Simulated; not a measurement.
# F6NaRb2Sn, PBE: a self-consistent calculation at fixed positions

Program: an electronic-structure code (development build), plane waves with its own PAW datasets. The cell is a known structure type with other elements put in, then strained and with its atoms displaced. It was generated, and needn't be a real material.

## Input

Lengths are in Å, energies in eV and positions fractional. Keys for the starting density, mixing and convergence are left out.

```yaml
crystal:
  lattice:
    - [0.103585, 4.531277, 4.617366]
    - [4.932649, -0.104214, 4.825165]
    - [4.709168, 4.515595, 0.119267]
  atoms:
    - { symbol: F, position: [0.7473, 0.229479, 0.262559] }
    - { symbol: F, position: [0.236843, 0.758335, 0.245873] }
    - { symbol: F, position: [0.25979, 0.767448, 0.73254] }
    - { symbol: F, position: [0.794827, 0.224687, 0.753384] }
    - { symbol: F, position: [0.245459, 0.226194, 0.779807] }
    - { symbol: F, position: [0.771707, 0.748608, 0.258927] }
    - { symbol: Na, position: [0.516456, 0.499802, 0.50553] }
    - { symbol: Rb, position: [0.231504, 0.263967, 0.255272] }
    - { symbol: Rb, position: [0.759122, 0.739153, 0.75288] }
    - { symbol: Sn, position: [0.948737, 0.030103, 0.012309] }
kpoints:
  mp_grid: { grid: [4, 3, 4], shift: [0.5, 0.0, 0.5] }
magnetization:
  spin_polarized: false
scf:
  occupations: { method: fermi_dirac }
  lower_state_search: "off"
hamiltonian:
  pseudopotentials: { kind: paw }
  xc: pbe
basis:
  ecutwfc: 420
```

## Result

- Free energy: -18903.8129 eV per cell, -1890.3813 eV per atom (its zero depends on the PAW datasets)
- Energy extrapolated to zero smearing: -18903.7577 eV per cell
- Valence electrons: 83
- k-points at the start of the run: 24
- Spin: not polarised

Electrons near each atom are the smooth valence density's integral over a sphere (radii in Å: F 0.96, Na 1.40, Rb 1.40, Sn 1.40). The spheres may overlap, only waves up to 11 Å⁻¹ are summed, and the values aren't ionic charges.

| Atom | Electrons |
|---|---|
| F 1 | 6.66 |
| F 2 | 6.63 |
| F 3 | 6.63 |
| F 4 | 6.74 |
| F 5 | 6.64 |
| F 6 | 6.66 |
| Na 7 | 8.25 |
| Rb 8 | 7.43 |
| Rb 9 | 7.43 |
| Sn 10 | 12.22 |

Long-wave Fourier components of the smooth valence density, as its integral over the cell times exp(-iG·r), in electrons:

| h k l | d, Å | Re | Im |
|---|---|---|---|
| 0 1 0 | 5.591 | 6.08 | -1.74 |
| 1 1 1 | 5.426 | 6.69 | 1.44 |
| 1 0 0 | 5.274 | 6.81 | 3.78 |
| 0 0 1 | 5.253 | 3.00 | -0.71 |
| 0 1 1 | 4.759 | 18.3 | -2.77 |
| 1 1 0 | 4.653 | 18.5 | -0.72 |
| 1 0 1 | 4.574 | 18.5 | 0.28 |
| 1 2 1 | 3.448 | 14.0 | -2.11 |
| 1 -1 0 | 3.339 | 12.7 | 4.42 |
| 0 1 -1 | 3.291 | 13.4 | -3.50 |
| 1 1 2 | 3.258 | 12.8 | -3.92 |
| 2 1 1 | 3.233 | 13.0 | 4.76 |
| 1 0 -1 | 3.218 | 12.3 | 1.86 |
| 0 2 1 | 2.936 | 3.12 | -3.15 |

This state isn't known to be the ground state.
